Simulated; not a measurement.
# Pr2Se2Te4, a composed functional: a self-consistent calculation at fixed positions

Program: an electronic-structure code (development build), plane waves with its own PAW datasets. The cell matches entry 1535754 of the Crystallography Open Database, at 1.011 times its volume per atom.

## Input

Lengths are in Å, energies in eV and positions fractional. Keys for the starting density, mixing and convergence are left out.

```yaml
crystal:
  lattice:
    - [4.277243, 0.0, 0.0]
    - [2.138622, -12.561767, 0.0]
    - [0.0, 0.0, -4.287279]
  atoms:
    - { symbol: Pr, position: [0.17723, 0.64554, 0.75] }
    - { symbol: Pr, position: [0.82277, 0.35446, 0.25] }
    - { symbol: Se, position: [0.29641, 0.40718, 0.75] }
    - { symbol: Se, position: [0.70359, 0.59282, 0.25] }
    - { symbol: Te, position: [0.92758, 0.14484, 0.75] }
    - { symbol: Te, position: [0.07242, 0.85516, 0.25] }
    - { symbol: Te, position: [0.57262, 0.85476, 0.75] }
    - { symbol: Te, position: [0.42738, 0.14524, 0.25] }
kpoints:
  mp_grid: { grid: [4, 2, 4], shift: [0.0, 0.5, 0.5] }
magnetization:
  spin_polarized: false
scf:
  occupations: { method: fermi_dirac, width: 0.0179 }
  lower_state_search: "off"
hamiltonian:
  pseudopotentials: { kind: paw }
  xc: { exchange: { rpw86: 0.43, slater: 0.57 }, correlation: lyp }
basis:
  ecutwfc: 420
```

## Result

- Free energy: -51963.4467 eV per cell, -6495.4308 eV per atom (its zero depends on the PAW datasets)
- Energy extrapolated to zero smearing: -51963.4131 eV per cell
- Valence electrons: 122
- k-points at the start of the run: 8
- Spin: not polarised

Electrons near each atom are the smooth valence density's integral over a sphere (radii in Å: Pr 1.40, Se 1.40, Te 1.40). The spheres may overlap, only waves up to 11 Å⁻¹ are summed, and the values aren't ionic charges.

| Atom | Electrons |
|---|---|
| Pr 1 | 10.35 |
| Pr 2 | 10.35 |
| Se 3 | 15.07 |
| Se 4 | 15.07 |
| Te 5 | 14.08 |
| Te 6 | 14.08 |
| Te 7 | 14.08 |
| Te 8 | 14.08 |

Long-wave Fourier components of the smooth valence density, as its integral over the cell times exp(-iG·r), in electrons:

| h k l | d, Å | Re | Im |
|---|---|---|---|
| 0 1 0 | 12.562 | -3.20 | 0.00 |
| 0 2 0 | 6.281 | -7.66 | 0.00 |
| 1 0 0 | 4.217 | -0.35 | 0.00 |
| 1 1 0 | 4.217 | -0.35 | 0.00 |
| 0 3 0 | 4.187 | -23.8 | 0.00 |
| 0 1 1 | 4.058 | 1.70 | 0.00 |
| 0 1 -1 | 4.058 | -1.70 | 0.00 |
| 1 -1 0 | 3.809 | 4.78 | 0.00 |
| 1 2 0 | 3.809 | 4.78 | 0.00 |
| 0 2 1 | 3.541 | -8.91 | 0.00 |
| 0 2 -1 | 3.541 | 8.91 | 0.00 |
| 1 -2 0 | 3.257 | -13.4 | 0.00 |
| 1 3 0 | 3.257 | -13.4 | 0.00 |
| 0 4 0 | 3.140 | -59.4 | 0.00 |

This state isn't known to be the ground state.
